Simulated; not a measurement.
# Cl2Ba2H2, PBE with spin-orbit coupling: a self-consistent calculation at fixed positions

Program: an electronic-structure code (development build), plane waves with its own PAW datasets. The cell matches entry 1534955 of the Crystallography Open Database, at 0.987 times its volume per atom.

## Input

Lengths are in Å, energies in eV and positions fractional. Keys for the starting density, mixing and convergence are left out.

```yaml
crystal:
  lattice:
    - [4.375232, 0.0, 0.0]
    - [0.0, 4.375232, 0.0]
    - [0.0, 0.0, 7.207085]
  atoms:
    - { symbol: Cl, position: [0.25, 0.25, 0.6526] }
    - { symbol: Cl, position: [0.75, 0.75, 0.3474] }
    - { symbol: Ba, position: [0.25, 0.25, 0.2091] }
    - { symbol: Ba, position: [0.75, 0.75, 0.7909] }
    - { symbol: H, position: [0.75, 0.25, 0.0] }
    - { symbol: H, position: [0.25, 0.75, 0.0] }
kpoints:
  mp_grid: { grid: [4, 4, 3], shift: [0.5, 0.5, 0.0] }
magnetization:
  noncollinear: true
  spin_orbit: true
scf:
  occupations: { method: fermi_dirac }
hamiltonian:
  pseudopotentials: { kind: paw_fr }
  xc: pbe
basis:
  ecutwfc: 420
```

## Result

- Free energy: -14108.9663 eV per cell, -2351.4944 eV per atom (its zero depends on the PAW datasets)
- Energy extrapolated to zero smearing: -14108.9663 eV per cell
- Valence electrons: 36
- k-points at the start of the run: 6
- Spin: spinor wavefunctions, with every site's spin moment under 0.01 μB

Electrons near each atom are the smooth valence density's integral over a sphere (radii in Å: Cl 1.28, Ba 1.40, H 0.66). The spheres may overlap, only waves up to 11 Å⁻¹ are summed, and the values aren't ionic charges.

| Atom | Electrons |
|---|---|
| Cl 1 | 6.24 |
| Cl 2 | 6.24 |
| Ba 3 | 7.35 |
| Ba 4 | 7.35 |
| H 5 | 0.65 |
| H 6 | 0.65 |

Long-wave Fourier components of the smooth valence density, as its integral over the cell times exp(-iG·r), in electrons:

| h k l | d, Å | Re | Im |
|---|---|---|---|
| 0 0 1 | 7.207 | -1.07 | 0.00 |
| 0 1 1 | 3.740 | -1.80 | 0.00 |
| 0 1 -1 | 3.740 | 1.80 | 0.00 |
| 1 0 1 | 3.740 | -1.80 | 0.00 |
| 1 0 -1 | 3.740 | 1.80 | 0.00 |
| 0 0 2 | 3.603 | -9.08 | 0.00 |
| 1 1 0 | 3.094 | -13.0 | 0.00 |
| 1 -1 0 | 3.094 | 13.0 | 0.00 |
| 1 1 1 | 2.843 | 3.82 | 0.00 |
| 1 1 -1 | 2.843 | 3.82 | 0.00 |
| 1 -1 1 | 2.843 | -3.82 | 0.00 |
| 1 -1 -1 | 2.843 | -3.82 | 0.00 |
| 0 1 2 | 2.782 | -8.82 | 0.00 |
| 0 1 -2 | 2.782 | 8.82 | 0.00 |

This state isn't known to be the ground state.
